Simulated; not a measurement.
# Tl2Cl2O8, PBE: a self-consistent calculation at fixed positions

Program: an electronic-structure code (development build), plane waves with its own PAW datasets. The cell is a slab in vacuum. It was generated, and needn't be a real material.

## Input

Lengths are in Å, energies in eV and positions fractional. Keys for the starting density, mixing and convergence are left out.

```yaml
crystal:
  lattice:
    - [5.376181, 0.0, 0.0]
    - [2.720263, -4.662026, 0.0]
    - [0.0, 0.0, 20.1033]
  atoms:
    - { symbol: Tl, position: [0.769103, 0.702884, 0.15251] }
    - { symbol: Tl, position: [0.052997, 0.072555, 0.368499] }
    - { symbol: Cl, position: [0.099841, 0.055684, 0.036318] }
    - { symbol: Cl, position: [0.399055, 0.418535, 0.253161] }
    - { symbol: O, position: [0.262524, 0.210303, 0.071735] }
    - { symbol: O, position: [0.575858, 0.571748, 0.297996] }
    - { symbol: O, position: [0.379611, 0.439419, 0.17753] }
    - { symbol: O, position: [0.73264, 0.745299, 0.397732] }
    - { symbol: O, position: [0.722111, 0.214939, 0.070463] }
    - { symbol: O, position: [0.090204, 0.565304, 0.292045] }
    - { symbol: O, position: [0.270368, 0.717315, 0.068527] }
    - { symbol: O, position: [0.600005, 0.047617, 0.292417] }
kpoints:
  mp_grid: { grid: [4, 4, 1], shift: [0.5, 0.0, 0.0] }
magnetization:
  spin_polarized: false
scf:
  occupations: { method: fermi_dirac }
  lower_state_search: "off"
hamiltonian:
  pseudopotentials: { kind: paw }
  xc: pbe
basis:
  ecutwfc: 420
```

## Result

- Free energy: -29560.4315 eV per cell, -2463.3693 eV per atom (its zero depends on the PAW datasets)
- Energy extrapolated to zero smearing: -29560.2370 eV per cell
- Valence electrons: 88
- k-points at the start of the run: 8
- Spin: not polarised

Electrons near each atom are the smooth valence density's integral over a sphere (radii in Å: Tl 1.40, Cl 1.28, O 0.95). The spheres may overlap, only waves up to 11 Å⁻¹ are summed, and the values aren't ionic charges.

| Atom | Electrons |
|---|---|
| Tl 1 | 11.08 |
| Tl 2 | 11.03 |
| Cl 3 | 6.82 |
| Cl 4 | 7.64 |
| O 5 | 5.55 |
| O 6 | 5.41 |
| O 7 | 5.70 |
| O 8 | 5.16 |
| O 9 | 5.34 |
| O 10 | 5.57 |
| O 11 | 5.48 |
| O 12 | 5.33 |

Long-wave Fourier components of the smooth valence density, as its integral over the cell times exp(-iG·r), in electrons:

| h k l | d, Å | Re | Im |
|---|---|---|---|
| 0 0 1 | 20.103 | 14.3 | -62.0 |
| 0 0 2 | 10.052 | -11.3 | -5.21 |
| 0 0 3 | 6.701 | 16.2 | -17.0 |
| 0 0 4 | 5.026 | -11.2 | -22.1 |
| 1 1 0 | 4.671 | 0.89 | 1.92 |
| 0 1 0 | 4.662 | -2.10 | 2.09 |
| 1 0 0 | 4.644 | -0.80 | -0.15 |
| 1 1 1 | 4.550 | 8.86 | 5.01 |
| 1 1 -1 | 4.550 | -2.79 | 0.54 |
| 0 1 1 | 4.542 | 1.22 | 3.29 |
| 0 1 -1 | 4.542 | -5.93 | -11.3 |
| 1 0 1 | 4.524 | -0.95 | -2.15 |
| 1 0 -1 | 4.524 | -5.55 | -10.8 |
| 1 1 2 | 4.236 | 12.7 | -9.90 |

This state isn't known to be the ground state.
